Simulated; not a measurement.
# ScPd2B2, r2SCANh: a self-consistent calculation at fixed positions

Program: an electronic-structure code (development build), plane waves with its own PAW datasets. The cell is a known structure type with other elements put in, then strained and with its atoms displaced. It was generated, and needn't be a real material.

## Input

Lengths are in Å, energies in eV and positions fractional. Keys for the starting density, mixing and convergence are left out.

```yaml
crystal:
  lattice:
    - [0.010266, 3.517345, -0.009076]
    - [3.490418, 0.010266, 0.023283]
    - [1.720613, 1.775395, -4.457389]
  atoms:
    - { symbol: Sc, position: [0.997331, 0.97164, 0.004831] }
    - { symbol: Pd, position: [0.766349, 0.271202, 0.487008] }
    - { symbol: Pd, position: [0.251478, 0.739627, 0.491057] }
    - { symbol: B, position: [0.392461, 0.395914, 0.23453] }
    - { symbol: B, position: [0.596059, 0.630626, 0.747936] }
kpoints:
  mp_grid: { grid: [3, 3, 2], shift: [0, 0, 0] }
magnetization:
  spin_polarized: false
scf:
  occupations: { method: fermi_dirac }
hamiltonian:
  pseudopotentials: { kind: paw }
  xc: r2scanh
basis:
  ecutwfc: 500
```

## Result

The hybrid ran on the mesh above. Its free energy and density were then corrected to a 6×6×4 mesh, by adding the change that an r2SCAN run showed between the two meshes.

- Free energy: -16424.2261 eV per cell, -3284.8452 eV per atom (its zero depends on the PAW datasets)
- Valence electrons: 53
- k-points at the start of the run: 10
- Spin: not polarised

Electrons near each atom are the smooth valence density's integral over a sphere (radii in Å: Sc 1.40, Pd 1.40, B 1.15). The spheres may overlap, only waves up to 11 Å⁻¹ are summed, and the values aren't ionic charges.

| Atom | Electrons |
|---|---|
| Sc 1 | 9.74 |
| Pd 2 | 18.42 |
| Pd 3 | 18.44 |
| B 4 | 3.22 |
| B 5 | 3.15 |

Long-wave Fourier components of the smooth valence density, as its integral over the cell times exp(-iG·r), in electrons:

| h k l | d, Å | Re | Im |
|---|---|---|---|
| 0 0 1 | 4.464 | -20.6 | -2.26 |
| 1 0 1 | 3.278 | 3.98 | -0.29 |
| 1 0 0 | 3.267 | 5.41 | -0.05 |
| 0 1 0 | 3.265 | 1.87 | 1.51 |
| 0 1 1 | 3.236 | 6.60 | 1.16 |
| 1 1 1 | 2.485 | -12.3 | 1.28 |
| 1 -1 0 | 2.470 | -12.4 | -0.17 |
| 0 1 -1 | 2.280 | 7.61 | 0.65 |
| 1 0 2 | 2.278 | 6.29 | -0.01 |
| 1 0 -1 | 2.266 | 4.54 | 0.34 |
| 0 1 2 | 2.250 | 4.39 | 0.45 |
| 0 0 2 | 2.232 | 20.1 | 1.92 |
| 1 1 0 | 2.176 | 21.0 | -0.63 |
| 1 -1 1 | 2.174 | 20.8 | -0.10 |

This state isn't known to be the ground state.
